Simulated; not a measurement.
# CoBr2O2H4, PBE +U: a self-consistent calculation at fixed positions

Program: an electronic-structure code (development build), plane waves with its own PAW datasets. The cell is a known structure type with other elements put in, at an estimated volume. It was generated, and needn't be a real material.

## Input

Lengths are in Å, energies in eV and positions fractional. Keys for the starting density, mixing and convergence are left out.

```yaml
crystal:
  lattice:
    - [3.834034, 4.553854, 0.0]
    - [3.834034, -4.553854, 0.0]
    - [0.575845, 0.0, -3.776407]
  atoms:
    - { symbol: Co, position: [0.0, 0.0, 0.0] }
    - { symbol: Br, position: [0.24089, 0.24089, 0.4415] }
    - { symbol: Br, position: [0.75911, 0.75911, 0.5585] }
    - { symbol: O, position: [0.24432, 0.75568, 0.0] }
    - { symbol: O, position: [0.75568, 0.24432, 0.0] }
    - { symbol: H, position: [0.408189, 0.786764, 0.889308] }
    - { symbol: H, position: [0.213236, 0.591811, 0.110692] }
    - { symbol: H, position: [0.591811, 0.213236, 0.110692] }
    - { symbol: H, position: [0.786764, 0.408189, 0.889308] }
kpoints:
  mp_grid: { grid: [3, 3, 5], shift: [0.5, 0.5, 0.0] }
magnetization:
  spin_polarized: true
  magnetic_field: 32.23
scf:
  occupations: { method: fermi_dirac }
hamiltonian:
  pseudopotentials: { kind: paw }
  xc: pbe
  hubbard:
    projectors: all-electron-ortho-atomic
    sites: [{ species: Co, l: d, u_eff: 1.48 }]
basis:
  ecutwfc: 420
```

## Result

- Free energy: -11892.3108 eV per cell, -1321.3679 eV per atom (its zero depends on the PAW datasets)
- Energy extrapolated to zero smearing: -11892.3106 eV per cell
- Valence electrons: 47
- k-points at the start of the run: 16
- Spin: collinear
- Total spin moment of the cell: about 3.0 μB

Electrons near each atom are the smooth valence density's integral over a sphere (radii in Å: Co 1.39, Br 1.40, O 0.95, H 0.66). The spheres may overlap, only waves up to 11 Å⁻¹ are summed, and the values aren't ionic charges. The spin moments are the program's own, from other spheres that don't overlap.

| Atom | Electrons | Spin moment, μB |
|---|---|---|
| Co 1 | 15.91 | 2.54 |
| Br 2 | 6.11 | 0.08 |
| Br 3 | 6.11 | 0.08 |
| O 4 | 5.93 | 0.02 |
| O 5 | 5.93 | 0.02 |
| H 6 | 0.95 | 0.00 |
| H 7 | 0.95 | 0.00 |
| H 8 | 0.95 | 0.00 |
| H 9 | 0.95 | 0.00 |

Eigenvalues of the Hubbard occupation matrices (spin up; spin down):

- Co 1 3d: 1.00 1.00 1.00 1.00 1.00; 0.05 0.12 0.20 0.99 0.99

Long-wave Fourier components of the smooth valence density, as its integral over the cell times exp(-iG·r), in electrons:

| h k l | d, Å | Re | Im |
|---|---|---|---|
| 0 1 0 | 5.826 | 15.4 | 0.00 |
| 1 0 0 | 5.826 | 15.4 | 0.00 |
| 1 -1 0 | 4.554 | 11.3 | 0.00 |
| 1 1 0 | 3.790 | 16.6 | 0.00 |
| 0 0 1 | 3.776 | 17.9 | 0.00 |
| 0 1 1 | 3.351 | 9.72 | 0.00 |
| 1 0 1 | 3.351 | 9.72 | 0.00 |
| 0 1 -1 | 3.014 | 14.3 | 0.00 |
| 1 0 -1 | 3.014 | 14.3 | 0.00 |
| 0 2 0 | 2.913 | -2.54 | 0.00 |
| 2 0 0 | 2.913 | -2.54 | 0.00 |
| 1 -1 1 | 2.907 | -2.60 | 0.00 |
| 1 -1 -1 | 2.907 | -2.60 | 0.00 |
| 1 1 1 | 2.903 | 27.2 | 0.00 |

This state isn't known to be the ground state.
